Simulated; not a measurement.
# TeNi3O6, a composed functional: a self-consistent calculation at fixed positions

Program: an electronic-structure code (development build), plane waves with its own PAW datasets. The cell matches entry 2211031 of the Crystallography Open Database, at 1.024 times its volume per atom.

## Input

Lengths are in Å, energies in eV and positions fractional. Keys for the starting density, mixing and convergence are left out.

```yaml
crystal:
  lattice:
    - [2.57443099, 1.48634373, 4.62507637]
    - [-2.57443099, 1.48634373, 4.62507637]
    - [0.0, -2.97269754, 4.62507637]
  atoms:
    - { symbol: Te, position: [0.70847, 0.70857, 0.70847] }
    - { symbol: Ni, position: [0.50655, 0.50665, 0.50655] }
    - { symbol: Ni, position: [0.2144, 0.2144, 0.2144] }
    - { symbol: Ni, position: [0.01272, 0.01262, 0.01272] }
    - { symbol: O, position: [0.9143, 0.3246, 0.6146] }
    - { symbol: O, position: [0.6146, 0.9143, 0.3246] }
    - { symbol: O, position: [0.3246, 0.6146, 0.9143] }
    - { symbol: O, position: [0.4383, 0.087, 0.8106] }
    - { symbol: O, position: [0.8106, 0.4383, 0.087] }
    - { symbol: O, position: [0.087, 0.8106, 0.4383] }
kpoints:
  mp_grid: { grid: [4, 4, 4], shift: [0.0, 0.0, 0.0] }
magnetization:
  spin_polarized: false
scf:
  occupations: { method: fermi_dirac, width: 0.0152 }
  lower_state_search: "off"
hamiltonian:
  pseudopotentials: { kind: paw }
  xc: { exchange: { rpbe: 0.69, slater: 0.31 }, correlation: pbe }
basis:
  ecutwfc: 420
```

## Result

- Free energy: -27725.5882 eV per cell, -2772.5588 eV per atom (its zero depends on the PAW datasets)
- Energy extrapolated to zero smearing: -27725.5840 eV per cell
- Valence electrons: 106
- k-points at the start of the run: 36
- Spin: not polarised

Electrons near each atom are the smooth valence density's integral over a sphere (radii in Å: Te 1.40, Ni 1.38, O 0.95). The spheres may overlap, only waves up to 11 Å⁻¹ are summed, and the values aren't ionic charges.

| Atom | Electrons |
|---|---|
| Te 1 | 15.20 |
| Ni 2 | 17.66 |
| Ni 3 | 17.54 |
| Ni 4 | 17.78 |
| O 5 | 5.67 |
| O 6 | 5.67 |
| O 7 | 5.67 |
| O 8 | 5.69 |
| O 9 | 5.68 |
| O 10 | 5.69 |

Long-wave Fourier components of the smooth valence density, as its integral over the cell times exp(-iG·r), in electrons:

| h k l | d, Å | Re | Im |
|---|---|---|---|
| 1 1 1 | 4.625 | -0.08 | 0.97 |
| 0 1 0 | 4.245 | 0.14 | -2.73 |
| 1 0 0 | 4.245 | 0.13 | -2.75 |
| 0 0 1 | 4.245 | 0.13 | -2.75 |
| 0 1 1 | 3.751 | 5.82 | -18.6 |
| 1 0 1 | 3.751 | 5.83 | -18.7 |
| 1 1 0 | 3.751 | 5.82 | -18.6 |
| 1 1 2 | 2.738 | 34.9 | 9.60 |
| 1 2 1 | 2.738 | 34.9 | 9.60 |
| 2 1 1 | 2.738 | 34.9 | 9.60 |
| 1 -1 0 | 2.574 | 34.2 | -0.26 |
| 0 1 -1 | 2.574 | 34.2 | -0.27 |
| 1 0 -1 | 2.574 | 34.2 | 0.27 |
| 1 2 2 | 2.356 | 3.80 | -5.30 |

This state isn't known to be the ground state.
